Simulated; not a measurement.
# Si2Os2TbB4Tm2C4, r2SCAN: a self-consistent calculation at fixed positions

Program: an electronic-structure code (development build), plane waves with its own PAW datasets. The cell is a stack of two films. It was generated, and needn't be a real material.

## Input

Lengths are in Å, energies in eV and positions fractional. Keys for the starting density, mixing and convergence are left out.

```yaml
crystal:
  lattice:
    - [5.507967, 0.013407, -0.016121]
    - [-0.013617, -5.516741, 0.025666]
    - [-0.019984, -0.031323, 6.763157]
  atoms:
    - { symbol: Si, position: [0.189359, 0.022476, 0.099916] }
    - { symbol: Si, position: [0.816856, 0.023658, 0.306182] }
    - { symbol: Os, position: [0.498093, 0.775096, 0.197889] }
    - { symbol: Os, position: [0.507945, 0.263782, 0.192872] }
    - { symbol: Tb, position: [0.996658, 0.509688, 0.214015] }
    - { symbol: B, position: [0.553485, 0.699722, 0.575302] }
    - { symbol: B, position: [0.047275, 0.465425, 0.563911] }
    - { symbol: B, position: [0.807948, 0.993792, 0.564632] }
    - { symbol: B, position: [0.30527, 0.192944, 0.580077] }
    - { symbol: Tm, position: [0.688059, 0.319119, 0.801334] }
    - { symbol: Tm, position: [0.168043, 0.839942, 0.786828] }
    - { symbol: C, position: [0.340527, 0.489373, 0.578873] }
    - { symbol: C, position: [0.840821, 0.652673, 0.57077] }
    - { symbol: C, position: [0.021482, 0.165512, 0.570331] }
    - { symbol: C, position: [0.511632, 0.004076, 0.558788] }
kpoints:
  mp_grid: { grid: [3, 3, 3], shift: [0.0, 0.5, 0.0] }
magnetization:
  spin_polarized: false
scf:
  occupations: { method: cold, width: 0.1096 }
hamiltonian:
  pseudopotentials: { kind: paw }
  xc: r2scan
total_charge: -1
basis:
  ecutwfc: 500
```

## Result

- Free energy: -61484.0562 eV per cell, -4098.9371 eV per atom (its zero depends on the PAW datasets)
- Energy extrapolated to zero smearing: -61484.0637 eV per cell
- Valence electrons: 134
- k-points at the start of the run: 14
- Spin: not polarised

Electrons near each atom are the smooth valence density's integral over a sphere (radii in Å: Si 1.40, Os 1.40, Tb 1.40, B 1.15, Tm 1.40, C 1.06). The spheres may overlap, only waves up to 11 Å⁻¹ are summed, and the values aren't ionic charges.

| Atom | Electrons |
|---|---|
| Si 1 | 4.19 |
| Si 2 | 4.46 |
| Os 3 | 15.00 |
| Os 4 | 15.11 |
| Tb 5 | 16.99 |
| B 6 | 3.45 |
| B 7 | 3.77 |
| B 8 | 3.94 |
| B 9 | 3.73 |
| Tm 10 | 21.07 |
| Tm 11 | 21.27 |
| C 12 | 4.10 |
| C 13 | 4.13 |
| C 14 | 4.35 |
| C 15 | 4.15 |

Long-wave Fourier components of the smooth valence density, as its integral over the cell times exp(-iG·r), in electrons:

| h k l | d, Å | Re | Im |
|---|---|---|---|
| 0 0 1 | 6.763 | 4.06 | 2.72 |
| 0 1 0 | 5.516 | -7.18 | -2.09 |
| 1 0 0 | 5.508 | -6.45 | 1.75 |
| 0 1 1 | 4.294 | -0.65 | 10.4 |
| 1 0 -1 | 4.283 | -6.14 | -9.88 |
| 1 0 1 | 4.258 | -3.71 | 8.97 |
| 0 1 -1 | 4.255 | -3.56 | -13.3 |
| 1 -1 0 | 3.907 | -31.0 | -25.2 |
| 1 1 0 | 3.888 | 17.2 | -1.33 |
| 1 -1 -1 | 3.399 | -34.6 | -9.43 |
| 0 0 2 | 3.381 | -45.5 | -14.8 |
| 1 1 1 | 3.374 | 14.0 | 39.7 |
| 1 -1 1 | 3.368 | 13.2 | -17.5 |
| 1 1 -1 | 3.367 | 9.46 | -43.1 |

This state isn't known to be the ground state.
